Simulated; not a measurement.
# Mn2Ru4O8, PBE +U: a self-consistent calculation at fixed positions

Program: an electronic-structure code (development build), plane waves with its own PAW datasets. The cell is a known structure type with other elements put in, at an estimated volume. It was generated, and needn't be a real material.

## Input

Lengths are in Å, energies in eV and positions fractional. Keys for the starting density, mixing and convergence are left out.

```yaml
crystal:
  lattice:
    - [0.0, 4.28971026, 4.28971026]
    - [4.28971026, 0.0, 4.28971026]
    - [4.28971026, 4.28971026, 0.0]
  atoms:
    - { symbol: Mn, position: [0.0, 0.0, 0.0], spin: 4.5 }
    - { symbol: Mn, position: [0.25, 0.25, 0.25], spin: 4.5 }
    - { symbol: Ru, position: [0.625, 0.625, 0.625], spin: 2.0 }
    - { symbol: Ru, position: [0.125, 0.625, 0.625], spin: 2.0 }
    - { symbol: Ru, position: [0.625, 0.625, 0.125], spin: 2.0 }
    - { symbol: Ru, position: [0.625, 0.125, 0.625], spin: 2.0 }
    - { symbol: O, position: [0.375, 0.375, 0.375], spin: 0.0 }
    - { symbol: O, position: [0.375, 0.875, 0.875], spin: 0.0 }
    - { symbol: O, position: [0.375, 0.375, 0.875], spin: 0.0 }
    - { symbol: O, position: [0.875, 0.375, 0.875], spin: 0.0 }
    - { symbol: O, position: [0.875, 0.375, 0.375], spin: 0.0 }
    - { symbol: O, position: [0.875, 0.875, 0.875], spin: 0.0 }
    - { symbol: O, position: [0.375, 0.875, 0.375], spin: 0.0 }
    - { symbol: O, position: [0.875, 0.875, 0.375], spin: 0.0 }
kpoints:
  mp_grid: { grid: [4, 4, 4], shift: [0.0, 0.0, 0.0] }
magnetization:
  spin_polarized: true
scf:
  occupations: { method: fermi_dirac }
hamiltonian:
  pseudopotentials: { kind: paw }
  xc: pbe
  hubbard:
    projectors: all-electron-ortho-atomic
    sites:
      - { species: Mn, l: d, u_eff: 4.03 }
      - { species: Ru, l: d, u_eff: 3.27 }
      - { species: O, l: p, u_eff: 3.85 }
basis:
  ecutwfc: 420
```

## Result

- Free energy: -35818.7163 eV per cell, -2558.4797 eV per atom (its zero depends on the PAW datasets)
- Energy extrapolated to zero smearing: -35818.7113 eV per cell
- Valence electrons: 142
- k-points at the start of the run: 36 (the crystal's symmetry wasn't imposed)
- Spin: collinear
- Total spin moment of the cell: about 6.0 μB

Electrons near each atom are the smooth valence density's integral over a sphere (radii in Å: Mn 1.40, Ru 1.40, O 0.95). The spheres may overlap, only waves up to 11 Å⁻¹ are summed, and the values aren't ionic charges. The spin moments are the program's own, from other spheres that don't overlap.

| Atom | Electrons | Spin moment, μB |
|---|---|---|
| Mn 1 | 15.40 | 3.66 |
| Mn 2 | 15.40 | 3.66 |
| Ru 3 | 15.02 | -0.58 |
| Ru 4 | 15.02 | -0.58 |
| Ru 5 | 15.02 | -0.58 |
| Ru 6 | 15.02 | -0.58 |
| O 7 | 5.78 | -0.02 |
| O 8 | 5.78 | -0.02 |
| O 9 | 5.78 | -0.02 |
| O 10 | 5.78 | -0.02 |
| O 11 | 5.78 | -0.02 |
| O 12 | 5.78 | -0.02 |
| O 13 | 5.78 | -0.02 |
| O 14 | 5.78 | -0.02 |

Long-wave Fourier components of the smooth valence density, as its integral over the cell times exp(-iG·r), in electrons:

| h k l | d, Å | Re | Im |
|---|---|---|---|
| 0 0 1 | 4.953 | -5.54 | 5.54 |
| 0 1 0 | 4.953 | -5.54 | 5.54 |
| 1 0 0 | 4.953 | -5.54 | 5.54 |
| 1 1 1 | 4.953 | -5.54 | -5.54 |
| 0 1 -1 | 3.033 | 20.8 | 0.00 |
| 1 0 -1 | 3.033 | 20.8 | 0.00 |
| 1 1 2 | 3.033 | 20.8 | 0.00 |
| 1 2 1 | 3.033 | 20.8 | 0.00 |
| 1 -1 0 | 3.033 | 20.8 | 0.00 |
| 2 1 1 | 3.033 | 20.8 | 0.00 |
| 0 1 2 | 2.587 | 21.0 | 21.0 |
| 0 2 1 | 2.587 | 21.0 | 21.0 |
| 1 0 2 | 2.587 | 20.9 | 20.9 |
| 1 1 -1 | 2.587 | 21.0 | -21.0 |

This state isn't known to be the ground state.
